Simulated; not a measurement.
# CrO3Sr, PBEsol: a self-consistent calculation at fixed positions

Program: an electronic-structure code (development build), plane waves with its own PAW datasets. The cell is a known structure type with other elements put in, at an estimated volume. It was generated, and needn't be a real material.

## Input

Lengths are in Å, energies in eV and positions fractional. Keys for the starting density, mixing and convergence are left out.

```yaml
crystal:
  lattice:
    - [3.88663578, 0.0, 0.0]
    - [0.0, 3.88663578, 0.0]
    - [0.0, 0.0, 3.88663578]
  atoms:
    - { symbol: Cr, position: [0.0, 0.0, 0.0], spin: 2.0 }
    - { symbol: O, position: [0.5, 0.0, 0.0] }
    - { symbol: O, position: [0.0, 0.5, 0.0] }
    - { symbol: O, position: [0.0, 0.0, 0.5] }
    - { symbol: Sr, position: [0.5, 0.5, 0.5] }
kpoints:
  mp_grid: { grid: [5, 5, 5], shift: [0.5, 0.5, 0.5] }
magnetization:
  spin_polarized: true
scf:
  occupations: { method: fermi_dirac }
hamiltonian:
  pseudopotentials: { kind: paw }
  xc: pbesol
basis:
  ecutwfc: 420
```

## Result

- Free energy: -8528.5359 eV per cell, -1705.7072 eV per atom (its zero depends on the PAW datasets)
- Energy extrapolated to zero smearing: -8528.4896 eV per cell
- Valence electrons: 42
- k-points at the start of the run: 10
- Spin: collinear
- Total spin moment of the cell: about 2.0 μB

Electrons near each atom are the smooth valence density's integral over a sphere (radii in Å: Cr 1.40, O 0.95, Sr 1.40). The spheres may overlap, only waves up to 11 Å⁻¹ are summed, and the values aren't ionic charges. The spin moments are the program's own, from other spheres that don't overlap.

| Atom | Electrons | Spin moment, μB |
|---|---|---|
| Cr 1 | 14.38 | 1.61 |
| O 2 | 5.66 | 0.01 |
| O 3 | 5.66 | 0.01 |
| O 4 | 5.66 | 0.01 |
| Sr 5 | 8.06 | 0.00 |

Long-wave Fourier components of the smooth valence density, as its integral over the cell times exp(-iG·r), in electrons:

| h k l | d, Å | Re | Im |
|---|---|---|---|
| 0 0 1 | 3.887 | 9.65 | 0.00 |
| 0 1 0 | 3.887 | 9.65 | 0.00 |
| 1 0 0 | 3.887 | 9.65 | 0.00 |
| 0 1 1 | 2.748 | 8.58 | 0.00 |
| 0 1 -1 | 2.748 | 8.58 | 0.00 |
| 1 0 1 | 2.748 | 8.58 | 0.00 |
| 1 0 -1 | 2.748 | 8.58 | 0.00 |
| 1 1 0 | 2.748 | 8.58 | 0.00 |
| 1 -1 0 | 2.748 | 8.58 | 0.00 |
| 1 1 1 | 2.244 | -6.05 | 0.00 |
| 1 1 -1 | 2.244 | -6.05 | 0.00 |
| 1 -1 1 | 2.244 | -6.05 | 0.00 |
| 1 -1 -1 | 2.244 | -6.05 | 0.00 |
| 0 0 2 | 1.943 | 17.1 | 0.00 |

This state isn't known to be the ground state.
